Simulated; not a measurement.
# Si2UCu2, PBE with spin-orbit coupling: a self-consistent calculation at fixed positions

Program: an electronic-structure code (development build), plane waves with its own PAW datasets. The cell matches entry 1534211 of the Crystallography Open Database, at 1.010 times its volume per atom.

## Input

Lengths are in Å, energies in eV and positions fractional. Keys for the starting density, mixing and convergence are left out.

```yaml
crystal:
  lattice:
    - [-1.99677316, 1.99677316, 4.98516163]
    - [1.99677316, -1.99677316, 4.98516163]
    - [1.99677316, 1.99677316, -4.98516163]
  atoms:
    - { symbol: Si, position: [0.382, 0.382, 0.0] }
    - { symbol: Si, position: [0.618, 0.618, 0.0] }
    - { symbol: U, position: [0.0, 0.0, 0.0], spin: 2, spin_axis: [-0.34851, 0.34851, 0.8701] }
    - { symbol: Cu, position: [0.75, 0.25, 0.5], spin: 1, spin_axis: [-0.34851, 0.34851, 0.8701] }
    - { symbol: Cu, position: [0.25, 0.75, 0.5], spin: 1, spin_axis: [-0.34851, 0.34851, 0.8701] }
kpoints:
  mp_grid: { grid: [5, 5, 6], shift: [0.0, 0.0, 0.0] }
magnetization:
  noncollinear: true
  spin_orbit: true
scf:
  occupations: { method: fermi_dirac }
hamiltonian:
  pseudopotentials: { kind: paw_fr }
  xc: pbe
basis:
  ecutwfc: 420
```

## Result

- Free energy: -28699.9956 eV per cell, -5739.9991 eV per atom (its zero depends on the PAW datasets)
- Energy extrapolated to zero smearing: -28699.9016 eV per cell
- Valence electrons: 60
- k-points at the start of the run: 76
- Spin: spinor wavefunctions
- Total spin moment of the cell: about (0.0, 0.8, 1.5) μB

Electrons near each atom are the smooth valence density's integral over a sphere (radii in Å: Si 1.40, U 1.40, Cu 1.40). The spheres may overlap, only waves up to 11 Å⁻¹ are summed, and the values aren't ionic charges. The spin moments are the program's own, under a smooth weight round each atom that overlaps its neighbours', so an atom can show some of a neighbour's spin and they needn't add up to the total.

| Atom | Electrons | Spin moment (x, y, z), μB |
|---|---|---|
| Si 1 | 3.68 | 0.00, 0.00, 0.01 |
| Si 2 | 3.68 | 0.00, 0.00, 0.01 |
| U 3 | 10.84 | 0.01, 0.56, 1.06 |
| Cu 4 | 18.79 | 0.00, 0.01, 0.01 |
| Cu 5 | 18.79 | 0.00, 0.01, 0.01 |

Long-wave Fourier components of the smooth valence density, as the integral over the cell of the density times exp(-iG·r), in electrons:

| h k l | d, Å | Re | Im |
|---|---|---|---|
| 1 1 -1 | 4.985 | -24.0 | 0.00 |
| 0 1 0 | 3.707 | 4.74 | 0.00 |
| 0 1 -1 | 3.707 | 4.73 | 0.00 |
| 1 0 0 | 3.707 | 4.74 | 0.00 |
| 1 0 -1 | 3.707 | 4.74 | 0.00 |
| 0 0 1 | 2.824 | -21.7 | 0.00 |
| 1 -1 0 | 2.824 | -21.7 | 0.00 |
| 1 2 -2 | 2.555 | 4.75 | 0.00 |
| 1 2 -1 | 2.555 | 4.75 | 0.00 |
| 2 1 -2 | 2.555 | 4.75 | 0.00 |
| 2 1 -1 | 2.555 | 4.74 | 0.00 |
| 2 2 -2 | 2.493 | 29.1 | 0.00 |
| 0 2 -1 | 2.457 | 29.9 | 0.00 |
| 1 1 0 | 2.457 | 29.9 | 0.00 |

This state isn't known to be the ground state. An open f shell has many self-consistent states, and a run often ends in a higher one.
